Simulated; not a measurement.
# In20Ag10, r2SCAN: a self-consistent calculation at fixed positions

Program: an electronic-structure code (development build), plane waves with its own PAW datasets. The cell is a slab in vacuum. It was generated, and needn't be a real material.

## Input

Lengths are in Å, energies in eV and positions fractional. Keys for the starting density, mixing and convergence are left out.

```yaml
crystal:
  lattice:
    - [5.444776, 0.0, 0.0]
    - [-2.74278, 4.944777, 0.0]
    - [0.0, 0.0, 39.86762048]
  atoms:
    - { symbol: In, position: [0.432753, 0.948814, 0.24958648] }
    - { symbol: In, position: [0.851726, 0.505428, 0.37761417] }
    - { symbol: In, position: [0.42009, 0.026486, 0.50105802] }
    - { symbol: In, position: [0.868937, 0.546974, 0.62331628] }
    - { symbol: In, position: [0.360125, 0.066838, 0.74323393] }
    - { symbol: In, position: [0.059618, 0.283262, 0.2132056] }
    - { symbol: In, position: [0.557113, 0.788878, 0.33834375] }
    - { symbol: In, position: [0.050608, 0.339906, 0.45615823] }
    - { symbol: In, position: [0.489336, 0.873773, 0.58230731] }
    - { symbol: In, position: [0.052089, 0.425273, 0.70642244] }
    - { symbol: In, position: [0.910858, 0.449658, 0.3009954] }
    - { symbol: In, position: [0.42094, 0.017918, 0.42285685] }
    - { symbol: In, position: [0.885295, 0.517196, 0.5451972] }
    - { symbol: In, position: [0.398866, 0.07226, 0.66577647] }
    - { symbol: In, position: [0.822784, 0.581402, 0.7867944] }
    - { symbol: In, position: [0.744777, 0.582571, 0.21585609] }
    - { symbol: In, position: [0.227752, 0.127207, 0.33919854] }
    - { symbol: In, position: [0.717265, 0.660313, 0.45827025] }
    - { symbol: In, position: [0.240774, 0.21281, 0.58496826] }
    - { symbol: In, position: [0.719103, 0.739425, 0.70106592] }
    - { symbol: Ag, position: [0.892628, 0.937468, 0.27496134] }
    - { symbol: Ag, position: [0.388706, 0.482103, 0.39894366] }
    - { symbol: Ag, position: [0.879894, 0.032871, 0.51939012] }
    - { symbol: Ag, position: [0.33868, 0.562835, 0.63927638] }
    - { symbol: Ag, position: [0.863114, 0.102862, 0.762812] }
    - { symbol: Ag, position: [0.399665, 0.429432, 0.27508368] }
    - { symbol: Ag, position: [0.897835, 0.013437, 0.40015019] }
    - { symbol: Ag, position: [0.383372, 0.502851, 0.52146512] }
    - { symbol: Ag, position: [0.868613, 0.057239, 0.64698398] }
    - { symbol: Ag, position: [0.355024, 0.604343, 0.76396298] }
kpoints:
  mp_grid: { grid: [4, 4, 1], shift: [0.5, 0.5, 0.0] }
magnetization:
  spin_polarized: false
scf:
  occupations: { method: fermi_dirac }
  lower_state_search: "off"
hamiltonian:
  pseudopotentials: { kind: paw }
  xc: r2scan
efield:
  axis: 3
  dipole_correction: true
basis:
  ecutwfc: 500
```

## Result

- Free energy: -188273.7859 eV per cell, -6275.7929 eV per atom (its zero depends on the PAW datasets)
- Energy extrapolated to zero smearing: -188273.5794 eV per cell
- Valence electrons: 450
- k-points at the start of the run: 8
- Spin: not polarised

Electrons near each atom are the smooth valence density's integral over a sphere (radii in Å: In 1.40, Ag 1.40). The spheres may overlap, only waves up to 11 Å⁻¹ are summed, and the values aren't ionic charges.

| Atom | Electrons |
|---|---|
| In 1 | 11.38 |
| In 2 | 11.48 |
| In 3 | 11.46 |
| In 4 | 11.48 |
| In 5 | 11.45 |
| In 6 | 11.35 |
| In 7 | 11.42 |
| In 8 | 11.46 |
| In 9 | 11.45 |
| In 10 | 11.46 |
| In 11 | 11.40 |
| In 12 | 11.44 |
| In 13 | 11.42 |
| In 14 | 11.45 |
| In 15 | 11.36 |
| In 16 | 11.37 |
| In 17 | 11.42 |
| In 18 | 11.43 |
| In 19 | 11.45 |
| In 20 | 11.44 |
| Ag 21 | 18.16 |
| Ag 22 | 18.28 |
| Ag 23 | 18.18 |
| Ag 24 | 18.26 |
| Ag 25 | 18.13 |
| Ag 26 | 18.16 |
| Ag 27 | 18.24 |
| Ag 28 | 18.17 |
| Ag 29 | 18.22 |
| Ag 30 | 18.16 |

Long-wave Fourier components of the smooth valence density, as its integral over the cell times exp(-iG·r), in electrons:

| h k l | d, Å | Re | Im |
|---|---|---|---|
| 0 0 1 | 39.868 | -221 | 5.39 |
| 0 0 2 | 19.934 | -76.6 | 0.97 |
| 0 0 3 | 13.289 | 40.8 | -5.36 |
| 0 0 4 | 9.967 | 60.0 | -0.35 |
| 0 0 5 | 7.973 | 13.0 | -3.70 |
| 0 0 6 | 6.645 | -46.8 | 10.5 |
| 0 0 7 | 5.695 | -40.0 | 25.2 |
| 0 0 8 | 4.984 | 57.6 | -80.6 |
| 0 1 0 | 4.945 | -12.7 | -7.77 |
| 0 1 1 | 4.907 | -9.36 | 8.86 |
| 0 1 -1 | 4.907 | 7.41 | 4.94 |
| 0 1 2 | 4.799 | 5.76 | -5.45 |
| 0 1 -2 | 4.799 | 7.40 | -4.88 |
| 1 -1 0 | 4.778 | 55.2 | 69.0 |

This state isn't known to be the ground state.
